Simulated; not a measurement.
# La, r2SCAN: a self-consistent calculation at fixed positions

Program: an electronic-structure code (development build), plane waves with its own PAW datasets. The cell is a known structure type with other elements put in, then strained and with its atoms displaced. It was generated, and needn't be a real material.

## Input

Lengths are in Å, energies in eV and positions fractional. Keys for the starting density, mixing and convergence are left out.

```yaml
crystal:
  lattice:
    - [-2.155831, 2.153025, 2.144579]
    - [2.123372, -2.175844, 2.134938]
    - [2.168421, 2.188434, -2.167398]
  atoms:
    - { symbol: La, position: [0.034176, 0.042033, 0.046384] }
kpoints:
  mp_grid: { grid: [6, 6, 6], shift: [0.0, 0.5, 0.5] }
magnetization:
  spin_polarized: false
scf:
  occupations: { method: cold, width: 0.0703 }
  lower_state_search: "off"
hamiltonian:
  pseudopotentials: { kind: paw }
  xc: r2scan
basis:
  ecutwfc: 500
```

## Result

- Free energy: -6264.5516 eV per cell, -6264.5516 eV per atom (its zero depends on the PAW datasets)
- Energy extrapolated to zero smearing: -6264.5516 eV per cell
- Valence electrons: 11
- k-points at the start of the run: 108
- Spin: not polarised

Electrons near each atom are the smooth valence density's integral over a sphere (radii in Å: La 1.40). The spheres may overlap, only waves up to 11 Å⁻¹ are summed, and the values aren't ionic charges.

| Atom | Electrons |
|---|---|
| La 1 | 8.20 |

Long-wave Fourier components of the smooth valence density, as its integral over the cell times exp(-iG·r), in electrons:

| h k l | d, Å | Re | Im |
|---|---|---|---|
| 0 1 -1 | 3.064 | 4.04 | 0.11 |
| 0 0 1 | 3.061 | 3.87 | -1.16 |
| 1 0 -1 | 3.053 | 4.01 | 0.31 |
| 1 -1 0 | 3.043 | 4.00 | 0.20 |
| 1 0 0 | 3.032 | 3.87 | -0.84 |
| 0 1 0 | 3.007 | 3.79 | -1.02 |
| 1 -1 1 | 2.171 | 1.92 | -0.47 |
| 1 -1 -1 | 2.146 | 1.80 | 0.64 |
| 1 1 -1 | 2.139 | 1.87 | -0.35 |
| 0 1 -2 | 1.779 | 0.74 | 0.24 |
| 1 0 -2 | 1.770 | 0.70 | 0.27 |
| 1 1 -2 | 1.769 | 0.75 | 0.08 |
| 1 -2 1 | 1.763 | 0.73 | 0.02 |
| 2 -1 0 | 1.760 | 0.71 | -0.12 |

This state isn't known to be the ground state.
